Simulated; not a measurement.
# Tl2P2Al2, r2SCAN: a self-consistent calculation at fixed positions

Program: an electronic-structure code (development build), plane waves with its own PAW datasets. The cell is a known structure type with other elements put in, then strained and with its atoms displaced. It was generated, and needn't be a real material.

## Input

Lengths are in Å, energies in eV and positions fractional. Keys for the starting density, mixing and convergence are left out.

```yaml
crystal:
  lattice:
    - [2.025903, 3.570625, -0.029799]
    - [-2.101077, 3.614026, 0.004148]
    - [-0.062233, -0.027149, 7.639152]
  atoms:
    - { symbol: Tl, position: [0.317737, 0.351791, 0.752323] }
    - { symbol: Tl, position: [0.643651, 0.686861, 0.260299] }
    - { symbol: P, position: [0.309783, 0.289636, 0.224314] }
    - { symbol: P, position: [0.653451, 0.688522, 0.763481] }
    - { symbol: Al, position: [0.024146, 0.018849, 0.983842] }
    - { symbol: Al, position: [0.044313, 0.968196, 0.512579] }
kpoints:
  mp_grid: { grid: [5, 5, 3], shift: [0.5, 0.0, 0.0] }
magnetization:
  spin_polarized: false
scf:
  occupations: { method: gaussian, width: 0.0415 }
  lower_state_search: "off"
hamiltonian:
  pseudopotentials: { kind: paw }
  xc: r2scan
basis:
  ecutwfc: 500
```

## Result

- Free energy: -25509.3299 eV per cell, -4251.5550 eV per atom (its zero depends on the PAW datasets)
- Energy extrapolated to zero smearing: -25509.3289 eV per cell
- Valence electrons: 42
- k-points at the start of the run: 38
- Spin: not polarised

Electrons near each atom are the smooth valence density's integral over a sphere (radii in Å: Tl 1.40, P 1.39, Al 1.40). The spheres may overlap, only waves up to 11 Å⁻¹ are summed, and the values aren't ionic charges.

| Atom | Electrons |
|---|---|
| Tl 1 | 11.78 |
| Tl 2 | 11.75 |
| P 3 | 4.90 |
| P 4 | 4.87 |
| Al 5 | 1.91 |
| Al 6 | 1.86 |

Long-wave Fourier components of the smooth valence density, as its integral over the cell times exp(-iG·r), in electrons:

| h k l | d, Å | Re | Im |
|---|---|---|---|
| 0 0 1 | 7.638 | 0.46 | 0.48 |
| 0 0 2 | 3.819 | -20.2 | 1.02 |
| 0 1 0 | 3.611 | -7.89 | 0.95 |
| 1 1 0 | 3.592 | -9.56 | -0.92 |
| 1 0 0 | 3.546 | -9.00 | -1.65 |
| 0 1 1 | 3.278 | 8.98 | -2.67 |
| 1 1 -1 | 3.260 | 9.88 | -0.19 |
| 0 1 -1 | 3.251 | -8.93 | 0.83 |
| 1 1 1 | 3.241 | -10.3 | 1.09 |
| 1 0 -1 | 3.238 | -8.97 | -1.82 |
| 1 0 1 | 3.194 | 9.01 | 0.62 |
| 0 1 2 | 2.638 | 5.77 | -1.00 |
| 1 1 -2 | 2.626 | 6.75 | 0.48 |
| 1 0 -2 | 2.622 | 8.54 | 1.33 |

This state isn't known to be the ground state.
